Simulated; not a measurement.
# IrAuMg, LDA +U: a self-consistent calculation at fixed positions

Program: an electronic-structure code (development build), plane waves with its own PAW datasets. The cell is a known structure type with other elements put in, then strained and with its atoms displaced. It was generated, and needn't be a real material.

## Input

Lengths are in Å, energies in eV and positions fractional. Keys for the starting density, mixing and convergence are left out.

```yaml
crystal:
  lattice:
    - [-0.077309, 3.01139, 2.944144]
    - [2.906399, -0.016511, 2.883346]
    - [2.989439, 3.033632, -0.099552]
  atoms:
    - { symbol: Ir, position: [0.98698, 0.023107, 0.01418] }
    - { symbol: Au, position: [0.245837, 0.242147, 0.254778] }
    - { symbol: Mg, position: [0.531931, 0.480184, 0.524056] }
kpoints:
  mp_grid: { grid: [5, 5, 5], shift: [0.5, 0.5, 0.0] }
magnetization:
  spin_polarized: true
  magnetic_field: -10.07
scf:
  occupations: { method: fermi_dirac }
hamiltonian:
  pseudopotentials: { kind: paw }
  xc: lda
  hubbard: { projectors: atomic, sites: [{ species: Ir, l: d, u_eff: 2.2 }] }
basis:
  ecutwfc: 420
```

## Result

- Free energy: -26427.6650 eV per cell, -8809.2217 eV per atom (its zero depends on the PAW datasets)
- Energy extrapolated to zero smearing: -26427.6262 eV per cell
- Valence electrons: 46
- k-points at the start of the run: 63
- Spin: collinear, with every site's spin moment under 0.01 μB

Electrons near each atom are the smooth valence density's integral over a sphere (radii in Å: Ir 1.40, Au 1.40, Mg 1.40). The spheres may overlap, only waves up to 11 Å⁻¹ are summed, and the values aren't ionic charges.

| Atom | Electrons |
|---|---|
| Ir 1 | 16.08 |
| Au 2 | 18.28 |
| Mg 3 | 9.29 |

Eigenvalues of the Hubbard occupation matrices (spin up; spin down):

- Ir 1 5d: 0.85 0.85 0.87 0.92 0.93; 0.85 0.85 0.87 0.92 0.93

Long-wave Fourier components of the smooth valence density, as its integral over the cell times exp(-iG·r), in electrons:

| h k l | d, Å | Re | Im |
|---|---|---|---|
| 0 0 1 | 3.535 | 3.55 | -13.1 |
| 1 0 0 | 3.501 | 4.33 | -10.7 |
| 0 1 0 | 3.405 | 4.26 | -15.4 |
| 1 1 1 | 3.380 | 3.14 | 12.8 |
| 1 0 1 | 3.031 | 4.98 | -2.48 |
| 0 1 1 | 2.983 | 5.11 | -2.75 |
| 1 1 0 | 2.960 | 5.36 | -2.05 |
| 1 0 -1 | 2.160 | 20.3 | 1.25 |
| 0 1 -1 | 2.131 | 19.8 | 1.89 |
| 1 1 2 | 2.127 | 19.5 | -3.61 |
| 1 -1 0 | 2.125 | 19.5 | -0.66 |
| 2 1 1 | 2.104 | 19.3 | -2.35 |
| 1 2 1 | 2.047 | 18.8 | -1.66 |
| 1 0 2 | 1.837 | 0.23 | 8.07 |

This state isn't known to be the ground state.
